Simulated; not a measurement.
# Tb2Cd4, PBE: a self-consistent calculation at fixed positions

Program: an electronic-structure code (development build), plane waves with its own PAW datasets. The cell is a known structure type with other elements put in, then strained and with its atoms displaced. It was generated, and needn't be a real material.

## Input

Lengths are in Å, energies in eV and positions fractional. Keys for the starting density, mixing and convergence are left out.

```yaml
crystal:
  lattice:
    - [0.025686, 4.163675, 4.140426]
    - [4.205627, -0.012914, 4.179027]
    - [4.177431, 4.17408, 0.015282]
  atoms:
    - { symbol: Tb, position: [0.980723, 0.008788, 0.966444] }
    - { symbol: Tb, position: [0.237826, 0.277934, 0.245892] }
    - { symbol: Cd, position: [0.639182, 0.639767, 0.607597] }
    - { symbol: Cd, position: [0.117906, 0.651233, 0.612382] }
    - { symbol: Cd, position: [0.657625, 0.607258, 0.11134] }
    - { symbol: Cd, position: [0.622164, 0.124104, 0.608543] }
kpoints:
  mp_grid: { grid: [4, 4, 4], shift: [0.5, 0.5, 0.0] }
magnetization:
  spin_polarized: false
scf:
  occupations: { method: fermi_dirac }
  lower_state_search: "off"
hamiltonian:
  pseudopotentials: { kind: paw }
  xc: pbe
basis:
  ecutwfc: 420
```

## Result

- Free energy: -52897.0495 eV per cell, -8816.1749 eV per atom (its zero depends on the PAW datasets)
- Energy extrapolated to zero smearing: -52896.2100 eV per cell
- Valence electrons: 118
- k-points at the start of the run: 32
- Spin: not polarised

Electrons near each atom are the smooth valence density's integral over a sphere (radii in Å: Tb 1.40, Cd 1.40). The spheres may overlap, only waves up to 11 Å⁻¹ are summed, and the values aren't ionic charges.

| Atom | Electrons |
|---|---|
| Tb 1 | 16.84 |
| Tb 2 | 16.83 |
| Cd 3 | 18.85 |
| Cd 4 | 18.84 |
| Cd 5 | 18.85 |
| Cd 6 | 18.84 |

Long-wave Fourier components of the smooth valence density, as its integral over the cell times exp(-iG·r), in electrons:

| h k l | d, Å | Re | Im |
|---|---|---|---|
| 0 1 0 | 4.844 | -9.32 | 9.64 |
| 1 1 1 | 4.824 | -6.30 | -6.29 |
| 0 0 1 | 4.801 | -11.0 | 9.32 |
| 1 0 0 | 4.785 | -3.55 | 14.1 |
| 0 1 1 | 4.178 | -6.03 | 4.03 |
| 1 0 1 | 4.175 | 1.50 | 3.10 |
| 1 1 0 | 4.152 | -2.81 | 2.57 |
| 1 2 1 | 2.964 | 22.3 | -1.23 |
| 1 -1 0 | 2.954 | 22.0 | -2.15 |
| 1 1 2 | 2.953 | 21.2 | 6.85 |
| 0 1 -1 | 2.952 | 21.7 | -10.3 |
| 2 1 1 | 2.936 | 21.7 | 5.70 |
| 1 0 -1 | 2.926 | 23.0 | 0.09 |
| 0 2 1 | 2.529 | 34.3 | 23.1 |

This state isn't known to be the ground state.
